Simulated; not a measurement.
# O6Bi2Ag2, PBEsol: a self-consistent calculation at fixed positions

Program: an electronic-structure code (development build), plane waves with its own PAW datasets. The cell is strained, with displaced atoms. It was generated, and needn't be a real material.

## Input

Lengths are in Å, energies in eV and positions fractional. Keys for the starting density, mixing and convergence are left out.

```yaml
crystal:
  lattice:
    - [5.706953, -0.01227, 0.084374]
    - [-2.864103, 4.873545, 0.015043]
    - [0.087445, -3.181996, 5.459335]
  atoms:
    - { symbol: O, position: [0.533805, 0.469722, 0.781113] }
    - { symbol: O, position: [0.294897, 0.825355, 0.779534] }
    - { symbol: O, position: [0.956028, 0.249392, 0.775062] }
    - { symbol: O, position: [0.455616, 0.51629, 0.21784] }
    - { symbol: O, position: [0.700153, 0.16078, 0.220993] }
    - { symbol: O, position: [0.055996, 0.752403, 0.218818] }
    - { symbol: Bi, position: [0.336058, 0.685192, 0.021835] }
    - { symbol: Bi, position: [0.6483, 0.308886, 0.98074] }
    - { symbol: Ag, position: [0.12284, 0.25399, 0.391065] }
    - { symbol: Ag, position: [0.877881, 0.745288, 0.604306] }
kpoints:
  mp_grid: { grid: [4, 4, 4], shift: [0.5, 0.0, 0.5] }
magnetization:
  spin_polarized: false
scf:
  occupations: { method: fermi_dirac }
  lower_state_search: "off"
hamiltonian:
  pseudopotentials: { kind: paw }
  xc: pbesol
basis:
  ecutwfc: 420
```

## Result

- Free energy: -42883.8776 eV per cell, -4288.3878 eV per atom (its zero depends on the PAW datasets)
- Energy extrapolated to zero smearing: -42883.8447 eV per cell
- Valence electrons: 104
- k-points at the start of the run: 32
- Spin: not polarised

Electrons near each atom are the smooth valence density's integral over a sphere (radii in Å: O 0.95, Bi 1.40, Ag 1.40). The spheres may overlap, only waves up to 11 Å⁻¹ are summed, and the values aren't ionic charges.

| Atom | Electrons |
|---|---|
| O 1 | 5.57 |
| O 2 | 5.60 |
| O 3 | 5.56 |
| O 4 | 5.59 |
| O 5 | 5.58 |
| O 6 | 5.59 |
| Bi 7 | 13.13 |
| Bi 8 | 13.03 |
| Ag 9 | 17.82 |
| Ag 10 | 17.80 |

Long-wave Fourier components of the smooth valence density, as its integral over the cell times exp(-iG·r), in electrons:

| h k l | d, Å | Re | Im |
|---|---|---|---|
| 0 0 1 | 5.495 | 3.57 | -0.51 |
| 1 0 0 | 4.755 | 7.22 | -1.43 |
| 1 -1 0 | 4.708 | 5.44 | -0.18 |
| 0 1 -1 | 4.638 | 5.45 | 0.04 |
| 1 -1 1 | 4.258 | -15.6 | -0.14 |
| 0 1 0 | 4.234 | -13.7 | -0.38 |
| 1 0 -1 | 4.152 | -17.9 | -0.89 |
| 1 0 1 | 3.216 | -34.3 | -0.77 |
| 1 -1 -1 | 3.141 | -33.7 | -0.21 |
| 0 1 -2 | 3.109 | -31.8 | 0.71 |
| 2 -1 0 | 2.853 | 27.8 | 1.18 |
| 1 -2 1 | 2.826 | 26.7 | 1.07 |
| 1 1 -1 | 2.814 | 26.8 | 0.98 |
| 0 1 1 | 2.759 | -16.4 | -0.45 |

This state isn't known to be the ground state.
